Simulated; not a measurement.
# Ca4Ga4Pt4, a composed functional: a self-consistent calculation at fixed positions

Program: an electronic-structure code (development build), plane waves with its own PAW datasets. The cell is strained, with displaced atoms. It was generated, and needn't be a real material.

## Input

Lengths are in Å, energies in eV and positions fractional. Keys for the starting density, mixing and convergence are left out.

```yaml
crystal:
  lattice:
    - [7.118427, -0.018668, 0.029812]
    - [-0.011509, 4.521443, -0.033313]
    - [0.031518, -0.057126, 7.597156]
  atoms:
    - { symbol: Ca, position: [0.015329, 0.237246, 0.692648] }
    - { symbol: Ca, position: [0.490624, 0.753881, 0.199761] }
    - { symbol: Ca, position: [0.51305, 0.245163, 0.810298] }
    - { symbol: Ca, position: [0.987672, 0.748958, 0.323191] }
    - { symbol: Ga, position: [0.175422, 0.256394, 0.07954] }
    - { symbol: Ga, position: [0.325897, 0.75645, 0.580218] }
    - { symbol: Ga, position: [0.666314, 0.251097, 0.412781] }
    - { symbol: Ga, position: [0.816538, 0.752164, 0.91146] }
    - { symbol: Pt, position: [0.300831, 0.240406, 0.411556] }
    - { symbol: Pt, position: [0.202201, 0.744977, 0.897103] }
    - { symbol: Pt, position: [0.800129, 0.251393, 0.095637] }
    - { symbol: Pt, position: [0.690589, 0.750263, 0.601325] }
kpoints:
  mp_grid: { grid: [3, 4, 3], shift: [0.5, 0.5, 0.5] }
magnetization:
  spin_polarized: false
scf:
  occupations: { method: gaussian, width: 0.0368 }
  lower_state_search: "off"
hamiltonian:
  pseudopotentials: { kind: paw }
  xc: { exchange: r2scan, correlation: pbesol }
basis:
  ecutwfc: 500
```

## Result

- Free energy: -72694.4560 eV per cell, -6057.8713 eV per atom (its zero depends on the PAW datasets)
- Energy extrapolated to zero smearing: -72694.4512 eV per cell
- Valence electrons: 164
- k-points at the start of the run: 18
- Spin: not polarised

Electrons near each atom are the smooth valence density's integral over a sphere (radii in Å: Ca 1.40, Ga 1.40, Pt 1.40). The spheres may overlap, only waves up to 11 Å⁻¹ are summed, and the values aren't ionic charges.

| Atom | Electrons |
|---|---|
| Ca 1 | 8.49 |
| Ca 2 | 8.49 |
| Ca 3 | 8.51 |
| Ca 4 | 8.46 |
| Ga 5 | 12.07 |
| Ga 6 | 12.21 |
| Ga 7 | 12.13 |
| Ga 8 | 12.12 |
| Pt 9 | 17.09 |
| Pt 10 | 17.07 |
| Pt 11 | 17.06 |
| Pt 12 | 17.10 |

Long-wave Fourier components of the smooth valence density, as the integral over the cell of the density times exp(-iG·r), in electrons:

| h k l | d, Å | Re | Im |
|---|---|---|---|
| 0 0 1 | 7.596 | -1.56 | 2.03 |
| 1 0 0 | 7.118 | -2.48 | -0.36 |
| 1 0 1 | 5.216 | 22.9 | 1.86 |
| 1 0 -1 | 5.173 | 21.4 | 1.49 |
| 0 1 0 | 4.521 | 1.35 | 0.03 |
| 0 1 -1 | 3.911 | 24.4 | -1.81 |
| 0 1 1 | 3.860 | -27.7 | -0.82 |
| 1 -1 0 | 3.825 | -0.16 | 0.43 |
| 1 1 0 | 3.808 | -0.96 | -1.30 |
| 0 0 2 | 3.798 | 18.7 | 2.17 |
| 2 0 0 | 3.559 | -38.1 | -2.44 |
| 1 -1 1 | 3.440 | -9.86 | 3.96 |
| 1 1 -1 | 3.415 | 8.37 | 1.10 |
| 1 -1 -1 | 3.393 | -7.79 | 0.96 |

This state isn't known to be the ground state.
